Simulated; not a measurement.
# Mg2Bi2O6, B3LYP: a self-consistent calculation at fixed positions

Program: an electronic-structure code (development build), plane waves with its own PAW datasets. The cell is a known structure type with other elements put in, at an estimated volume. It was generated, and needn't be a real material.

## Input

Lengths are in Å, energies in eV and positions fractional. Keys for the starting density, mixing and convergence are left out.

```yaml
crystal:
  lattice:
    - [2.717321, 4.706538, 0.0]
    - [-2.717321, 4.706538, 0.0]
    - [-2.717321, 1.568842, 5.042248]
  atoms:
    - { symbol: Mg, position: [0.359, 0.282, 0.077] }
    - { symbol: Mg, position: [0.641, 0.718, 0.923] }
    - { symbol: Bi, position: [0.15363, 0.69274, 0.46089] }
    - { symbol: Bi, position: [0.84637, 0.30726, 0.53911] }
    - { symbol: O, position: [0.5606, 0.2231, 0.7308] }
    - { symbol: O, position: [0.2163, 0.8298, 0.7308] }
    - { symbol: O, position: [0.9539, 0.4855, 0.7308] }
    - { symbol: O, position: [0.4394, 0.7769, 0.2692] }
    - { symbol: O, position: [0.7837, 0.1702, 0.2692] }
    - { symbol: O, position: [0.0461, 0.5145, 0.2692] }
kpoints:
  mp_grid: { grid: [3, 3, 2], shift: [0, 0, 0] }
magnetization:
  spin_polarized: false
scf:
  occupations: { method: gaussian, width: 0.0709 }
hamiltonian:
  pseudopotentials: { kind: paw }
  xc: b3lyp
basis:
  ecutwfc: 420
```

## Result

The hybrid ran on the mesh above. Its free energy and density were then corrected to a 4×5×4 mesh, by adding the change that a BLYP run showed between the two meshes.

- Free energy: -32091.9943 eV per cell, -3209.1994 eV per atom (its zero depends on the PAW datasets)
- Valence electrons: 86
- k-points at the start of the run: 10
- Spin: not polarised

Electrons near each atom are the smooth valence density's integral over a sphere (radii in Å: Mg 1.40, Bi 1.40, O 0.95). The spheres may overlap, only waves up to 11 Å⁻¹ are summed, and the values aren't ionic charges.

| Atom | Electrons |
|---|---|
| Mg 1 | 8.91 |
| Mg 2 | 8.91 |
| Bi 3 | 13.36 |
| Bi 4 | 13.36 |
| O 5 | 5.79 |
| O 6 | 5.79 |
| O 7 | 5.79 |
| O 8 | 5.79 |
| O 9 | 5.79 |
| O 10 | 5.79 |

Long-wave Fourier components of the smooth valence density, as its integral over the cell times exp(-iG·r), in electrons:

| h k l | d, Å | Re | Im |
|---|---|---|---|
| 0 0 1 | 5.042 | -11.1 | 0.00 |
| 0 1 1 | 4.494 | 4.49 | 0.00 |
| 1 0 0 | 4.494 | 4.49 | 0.00 |
| 1 1 0 | 4.494 | 4.49 | 0.00 |
| 0 1 0 | 3.996 | -13.7 | 0.00 |
| 1 0 -1 | 3.996 | -13.7 | 0.00 |
| 1 1 1 | 3.996 | -13.8 | 0.00 |
| 0 1 2 | 2.948 | -21.8 | 0.00 |
| 1 0 1 | 2.948 | -21.8 | 0.00 |
| 1 1 -1 | 2.948 | -21.8 | 0.00 |
| 1 2 1 | 2.717 | 15.5 | 0.00 |
| 1 -1 -1 | 2.717 | 15.5 | 0.00 |
| 2 1 0 | 2.717 | 15.5 | 0.00 |
| 0 1 -1 | 2.545 | 3.93 | 0.00 |

This state isn't known to be the ground state.
